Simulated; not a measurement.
# Ir4Er4Si4, PBE: a self-consistent calculation at fixed positions

Program: an electronic-structure code (development build), plane waves with its own PAW datasets. The cell is strained, with displaced atoms. It was generated, and needn't be a real material.

## Input

Lengths are in Å, energies in eV and positions fractional. Keys for the starting density, mixing and convergence are left out.

```yaml
crystal:
  lattice:
    - [6.795611, -0.031617, 0.10875]
    - [-0.019536, 4.198747, -0.012445]
    - [0.120297, -0.022279, 7.292716]
  atoms:
    - { symbol: Ir, position: [0.341328, 0.262686, 0.429987] }
    - { symbol: Ir, position: [0.156751, 0.749768, 0.933716] }
    - { symbol: Ir, position: [0.836591, 0.267904, 0.068743] }
    - { symbol: Ir, position: [0.665314, 0.772723, 0.573862] }
    - { symbol: Er, position: [0.999064, 0.254977, 0.678956] }
    - { symbol: Er, position: [0.510079, 0.737842, 0.185111] }
    - { symbol: Er, position: [0.492837, 0.229537, 0.809034] }
    - { symbol: Er, position: [0.003154, 0.730372, 0.311283] }
    - { symbol: Si, position: [0.215952, 0.24998, 0.11161] }
    - { symbol: Si, position: [0.283616, 0.740665, 0.607253] }
    - { symbol: Si, position: [0.699109, 0.252817, 0.396479] }
    - { symbol: Si, position: [0.794258, 0.750388, 0.883332] }
kpoints:
  mp_grid: { grid: [3, 4, 3], shift: [0.5, 0.5, 0.5] }
magnetization:
  spin_polarized: false
scf:
  occupations: { method: fermi_dirac }
  lower_state_search: "off"
hamiltonian:
  pseudopotentials: { kind: paw }
  xc: pbe
basis:
  ecutwfc: 420
```

## Result

- Free energy: -98639.5752 eV per cell, -8219.9646 eV per atom (its zero depends on the PAW datasets)
- Energy extrapolated to zero smearing: -98638.4773 eV per cell
- Valence electrons: 172
- k-points at the start of the run: 18
- Spin: not polarised

Electrons near each atom are the smooth valence density's integral over a sphere (radii in Å: Ir 1.40, Er 1.40, Si 1.40). The spheres may overlap, only waves up to 11 Å⁻¹ are summed, and the values aren't ionic charges.

| Atom | Electrons |
|---|---|
| Ir 1 | 16.20 |
| Ir 2 | 16.12 |
| Ir 3 | 16.09 |
| Ir 4 | 16.18 |
| Er 5 | 20.19 |
| Er 6 | 20.17 |
| Er 7 | 20.18 |
| Er 8 | 20.18 |
| Si 9 | 3.69 |
| Si 10 | 3.73 |
| Si 11 | 3.81 |
| Si 12 | 3.76 |

Long-wave Fourier components of the smooth valence density, as its integral over the cell times exp(-iG·r), in electrons:

| h k l | d, Å | Re | Im |
|---|---|---|---|
| 0 0 1 | 7.290 | -0.82 | 0.04 |
| 1 0 0 | 6.793 | 0.26 | 0.62 |
| 1 0 1 | 5.052 | 0.28 | -0.04 |
| 1 0 -1 | 4.891 | -0.88 | 0.54 |
| 0 1 0 | 4.199 | -2.61 | -0.04 |
| 0 1 -1 | 3.647 | -35.9 | -4.32 |
| 0 0 2 | 3.645 | -13.8 | -2.82 |
| 0 1 1 | 3.629 | 34.8 | 8.03 |
| 1 -1 0 | 3.586 | -2.91 | 0.03 |
| 1 1 0 | 3.557 | -5.73 | 2.06 |
| 2 0 0 | 3.396 | 37.7 | -1.11 |
| 1 0 2 | 3.256 | 26.1 | -0.79 |
| 1 -1 1 | 3.246 | -28.4 | -4.64 |
| 1 1 1 | 3.212 | 27.4 | -4.87 |

This state isn't known to be the ground state.
